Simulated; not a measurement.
# CsF6Bi, PBE: a self-consistent calculation at fixed positions

Program: an electronic-structure code (development build), plane waves with its own PAW datasets. The cell is strained, with displaced atoms. It was generated, and needn't be a real material.

## Input

Lengths are in Å, energies in eV and positions fractional. Keys for the starting density, mixing and convergence are left out.

```yaml
crystal:
  lattice:
    - [3.834306, 2.287717, 2.647696]
    - [-3.83769, 2.324229, 2.622256]
    - [0.029928, -4.589443, 2.61629]
  atoms:
    - { symbol: Cs, position: [0.496991, 0.502579, 0.487125] }
    - { symbol: F, position: [0.705776, 0.772635, 0.107336] }
    - { symbol: F, position: [0.092842, 0.718371, 0.807403] }
    - { symbol: F, position: [0.791787, 0.090039, 0.710079] }
    - { symbol: F, position: [0.25781, 0.177834, 0.880237] }
    - { symbol: F, position: [0.91277, 0.302556, 0.237771] }
    - { symbol: F, position: [0.196414, 0.899857, 0.279691] }
    - { symbol: Bi, position: [0.987808, 0.985706, 0.980642] }
kpoints:
  mp_grid: { grid: [4, 4, 4], shift: [0.5, 0.0, 0.5] }
magnetization:
  spin_polarized: false
scf:
  occupations: { method: fermi_dirac }
  lower_state_search: "off"
hamiltonian:
  pseudopotentials: { kind: paw }
  xc: pbe
basis:
  ecutwfc: 420
```

## Result

- Free energy: -22915.4985 eV per cell, -2864.4373 eV per atom (its zero depends on the PAW datasets)
- Energy extrapolated to zero smearing: -22915.4985 eV per cell
- Valence electrons: 66
- k-points at the start of the run: 32
- Spin: not polarised

Electrons near each atom are the smooth valence density's integral over a sphere (radii in Å: Cs 1.40, F 0.96, Bi 1.40). The spheres may overlap, only waves up to 11 Å⁻¹ are summed, and the values aren't ionic charges.

| Atom | Electrons |
|---|---|
| Cs 1 | 6.70 |
| F 2 | 6.71 |
| F 3 | 6.93 |
| F 4 | 6.81 |
| F 5 | 6.83 |
| F 6 | 6.68 |
| F 7 | 6.75 |
| Bi 8 | 14.58 |

Long-wave Fourier components of the smooth valence density, as the integral over the cell of the density times exp(-iG·r), in electrons:

| h k l | d, Å | Re | Im |
|---|---|---|---|
| 0 0 1 | 5.176 | 15.1 | 0.66 |
| 1 0 0 | 5.118 | 18.0 | 0.46 |
| 0 1 0 | 5.112 | 16.4 | 2.23 |
| 0 1 -1 | 3.959 | 11.2 | -0.47 |
| 1 0 -1 | 3.927 | 11.3 | -1.79 |
| 1 -1 0 | 3.836 | 12.3 | -0.85 |
| 1 1 0 | 3.431 | 13.8 | -1.35 |
| 1 0 1 | 3.407 | 14.8 | 0.88 |
| 0 1 1 | 3.383 | 14.8 | 6.59 |
| 1 1 -1 | 3.165 | 11.8 | -0.69 |
| 1 -1 1 | 3.099 | 11.4 | -0.38 |
| 1 -1 -1 | 3.065 | 11.1 | -3.30 |
| 1 1 1 | 2.629 | -18.5 | 0.86 |
| 0 0 2 | 2.588 | -7.87 | 3.99 |

This state isn't known to be the ground state.
